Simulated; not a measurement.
# Ni4O6, PBE: a self-consistent calculation at fixed positions

Program: an electronic-structure code (development build), plane waves with its own PAW datasets. The cell is a known structure type with other elements put in, at an estimated volume. It was generated, and needn't be a real material.

## Input

Lengths are in Å, energies in eV and positions fractional. Keys for the starting density, mixing and convergence are left out.

```yaml
crystal:
  lattice:
    - [2.243126, 3.885204, 0.0]
    - [-2.243126, 3.885204, 0.0]
    - [0.0, -2.590136, 4.081847]
  atoms:
    - { symbol: Ni, position: [0.35216, 0.35216, 0.05648], spin: 2.0 }
    - { symbol: Ni, position: [0.14784, 0.14784, 0.44352], spin: 2.0 }
    - { symbol: Ni, position: [0.64784, 0.64784, 0.94352], spin: 4.0 }
    - { symbol: Ni, position: [0.85216, 0.85216, 0.55648], spin: 2.0 }
    - { symbol: O, position: [0.55624, 0.94376, 0.75] }
    - { symbol: O, position: [0.25, 0.55624, 0.75] }
    - { symbol: O, position: [0.94376, 0.25, 0.75] }
    - { symbol: O, position: [0.44376, 0.05624, 0.25] }
    - { symbol: O, position: [0.75, 0.44376, 0.25] }
    - { symbol: O, position: [0.05624, 0.75, 0.25] }
kpoints:
  mp_grid: { grid: [5, 5, 5], shift: [0.0, 0.0, 0.5] }
magnetization:
  spin_polarized: true
scf:
  occupations: { method: fermi_dirac }
  lower_state_search: "off"
hamiltonian:
  pseudopotentials: { kind: paw }
  xc: pbe
basis:
  ecutwfc: 420
```

## Result

- Free energy: -26751.4305 eV per cell, -2675.1431 eV per atom (its zero depends on the PAW datasets)
- Valence electrons: 108
- Spin: collinear
- Total spin moment of the cell: about 0.0 μB

Electrons near each atom are the smooth valence density's integral over a sphere (radii in Å: Ni 1.38, O 0.95). The spheres may overlap, only waves up to 11 Å⁻¹ are summed, and the values aren't ionic charges. The spin moments are the program's own, from other spheres that don't overlap.

| Atom | Electrons | Spin moment, μB |
|---|---|---|
| Ni 1 | 20.27 | 0.25 |
| Ni 2 | 20.27 | -0.25 |
| Ni 3 | 20.27 | -0.25 |
| Ni 4 | 20.27 | 0.25 |
| O 5 | 5.93 | 0.00 |
| O 6 | 5.93 | 0.00 |
| O 7 | 5.93 | 0.00 |
| O 8 | 5.93 | 0.00 |
| O 9 | 5.93 | 0.00 |
| O 10 | 5.93 | 0.00 |

Long-wave Fourier components of the smooth valence density, as the integral over the cell of the density times exp(-iG·r), in electrons:

| h k l | d, Å | Re | Im |
|---|---|---|---|
| 0 1 -1 | 3.280 | -18.7 | 0.00 |
| 1 0 -1 | 3.280 | -18.7 | 0.00 |
| 1 1 0 | 3.280 | -18.7 | 0.00 |
| 0 1 1 | 2.405 | -37.8 | 0.00 |
| 1 0 1 | 2.405 | -37.8 | 0.00 |
| 1 1 -2 | 2.405 | -37.8 | 0.00 |
| 1 -1 0 | 2.243 | 35.6 | 0.00 |
| 1 2 -1 | 2.243 | 35.6 | 0.00 |
| 2 1 -1 | 2.243 | 35.6 | 0.00 |
| 0 0 2 | 2.041 | 13.6 | 0.00 |
| 1 2 -2 | 1.966 | 15.0 | 0.00 |
| 1 -1 1 | 1.966 | -15.0 | 0.00 |
| 1 -1 -1 | 1.966 | 15.0 | 0.00 |
| 2 1 -2 | 1.966 | -15.0 | 0.00 |

This state isn't known to be the ground state.
